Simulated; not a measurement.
# BaCoO3, a composed functional: a self-consistent calculation at fixed positions

Program: an electronic-structure code (development build), plane waves with its own PAW datasets. The cell is a known structure type with other elements put in, at an estimated volume. It was generated, and needn't be a real material.

## Input

Lengths are in Å, energies in eV and positions fractional. Keys for the starting density, mixing and convergence are left out.

```yaml
crystal:
  lattice:
    - [-3.90890113, 0.0, 0.0]
    - [0.0, -2.7844266, 2.79395195]
    - [0.0, 2.7844266, 2.79395195]
  atoms:
    - { symbol: Ba, position: [0.0, 0.0, 0.0] }
    - { symbol: Co, position: [0.5, 0.5143, 0.5143], spin: 3.0 }
    - { symbol: O, position: [0.0, 0.489, 0.489] }
    - { symbol: O, position: [0.5, 0.99223, 0.50443] }
    - { symbol: O, position: [0.5, 0.50443, 0.99223] }
kpoints:
  mp_grid: { grid: [5, 5, 5], shift: [0, 0, 0] }
magnetization:
  spin_polarized: true
scf:
  occupations: { method: fermi_dirac, width: 0.0255 }
hamiltonian:
  pseudopotentials: { kind: paw }
  xc: { exchange: pbesol, correlation: pbesol, exx: { coeff: 0.331 } }
basis:
  ecutwfc: 420
```

## Result

- Free energy: -12693.6518 eV per cell, -2538.7304 eV per atom (its zero depends on the PAW datasets)
- Energy extrapolated to zero smearing: -12693.6517 eV per cell
- Valence electrons: 45
- k-points at the start of the run: 27
- Spin: collinear
- Total spin moment of the cell: about 3.0 μB

Electrons near each atom are the smooth valence density's integral over a sphere (radii in Å: Ba 1.40, Co 1.39, O 0.95). The spheres may overlap, only waves up to 11 Å⁻¹ are summed, and the values aren't ionic charges. The spin moments are the program's own, from other spheres that don't overlap.

| Atom | Electrons | Spin moment, μB |
|---|---|---|
| Ba 1 | 7.43 | 0.01 |
| Co 2 | 17.09 | 2.79 |
| O 3 | 5.65 | -0.14 |
| O 4 | 5.67 | 0.08 |
| O 5 | 5.67 | 0.08 |

Long-wave Fourier components of the smooth valence density, as the integral over the cell of the density times exp(-iG·r), in electrons:

| h k l | d, Å | Re | Im |
|---|---|---|---|
| 0 0 1 | 3.945 | -13.5 | 1.28 |
| 0 1 0 | 3.945 | -13.5 | 1.28 |
| 1 0 0 | 3.909 | -13.6 | 0.00 |
| 0 1 1 | 2.794 | 10.1 | -1.73 |
| 0 1 -1 | 2.784 | 10.5 | 0.00 |
| 1 0 1 | 2.776 | 10.3 | -1.70 |
| 1 0 -1 | 2.776 | 10.3 | 1.70 |
| 1 1 0 | 2.776 | 10.3 | -1.70 |
| 1 -1 0 | 2.776 | 10.3 | 1.70 |
| 1 1 1 | 2.273 | 2.07 | 2.53 |
| 1 -1 -1 | 2.273 | 2.07 | -2.53 |
| 1 1 -1 | 2.268 | 1.83 | 0.00 |
| 1 -1 1 | 2.268 | 1.83 | 0.00 |
| 0 0 2 | 1.972 | 18.8 | -1.14 |

This state isn't known to be the ground state. A hybrid can settle in a wrong state on a partly filled d or f shell, so these values are doubtful.
